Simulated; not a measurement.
# Pd2, revPBE: a self-consistent calculation at fixed positions

Program: an electronic-structure code (development build), plane waves with its own PAW datasets. The cell is a known structure type with other elements put in, then strained and with its atoms displaced. It was generated, and needn't be a real material.

## Input

Lengths are in Å, energies in eV and positions fractional. Keys for the starting density, mixing and convergence are left out.

```yaml
crystal:
  lattice:
    - [1.368764, 2.347088, -0.008377]
    - [-1.355974, 2.339704, -0.006118]
    - [-0.003574, -0.013243, 4.295423]
  atoms:
    - { symbol: Pd, position: [0.354872, 0.335607, 0.247296] }
    - { symbol: Pd, position: [0.680274, 0.659948, 0.748567] }
kpoints:
  mp_grid: { grid: [7, 8, 4], shift: [0.5, 0.0, 0.5] }
magnetization:
  spin_polarized: false
scf:
  occupations: { method: fermi_dirac }
  lower_state_search: "off"
hamiltonian:
  pseudopotentials: { kind: paw }
  xc: revpbe
basis:
  ecutwfc: 420
```

## Result

- Free energy: -13956.3304 eV per cell, -6978.1652 eV per atom (its zero depends on the PAW datasets)
- Energy extrapolated to zero smearing: -13956.2643 eV per cell
- Valence electrons: 36
- k-points at the start of the run: 112
- Spin: not polarised

Electrons near each atom are the smooth valence density's integral over a sphere (radii in Å: Pd 1.40). The spheres may overlap, only waves up to 11 Å⁻¹ are summed, and the values aren't ionic charges.

| Atom | Electrons |
|---|---|
| Pd 1 | 17.53 |
| Pd 2 | 17.53 |

Long-wave Fourier components of the smooth valence density, as its integral over the cell times exp(-iG·r), in electrons:

| h k l | d, Å | Re | Im |
|---|---|---|---|
| 0 0 1 | 4.295 | 0.12 | 0.00 |
| 1 0 0 | 2.361 | -9.55 | 1.06 |
| 0 1 0 | 2.350 | -9.61 | -0.13 |
| 1 1 0 | 2.343 | -8.24 | 0.80 |
| 0 0 2 | 2.148 | -16.4 | -0.42 |
| 1 0 -1 | 2.073 | 13.1 | -1.63 |
| 1 0 1 | 2.065 | -13.2 | 1.29 |
| 0 1 -1 | 2.063 | 13.1 | 0.01 |
| 1 1 -1 | 2.062 | -13.7 | 1.51 |
| 0 1 1 | 2.060 | -13.2 | -0.35 |
| 1 1 1 | 2.052 | 13.6 | -1.14 |
| 1 0 -2 | 1.592 | 5.10 | -0.70 |
| 1 1 -2 | 1.588 | 4.30 | -0.53 |
| 0 1 -2 | 1.587 | 5.14 | -0.06 |

This state isn't known to be the ground state.
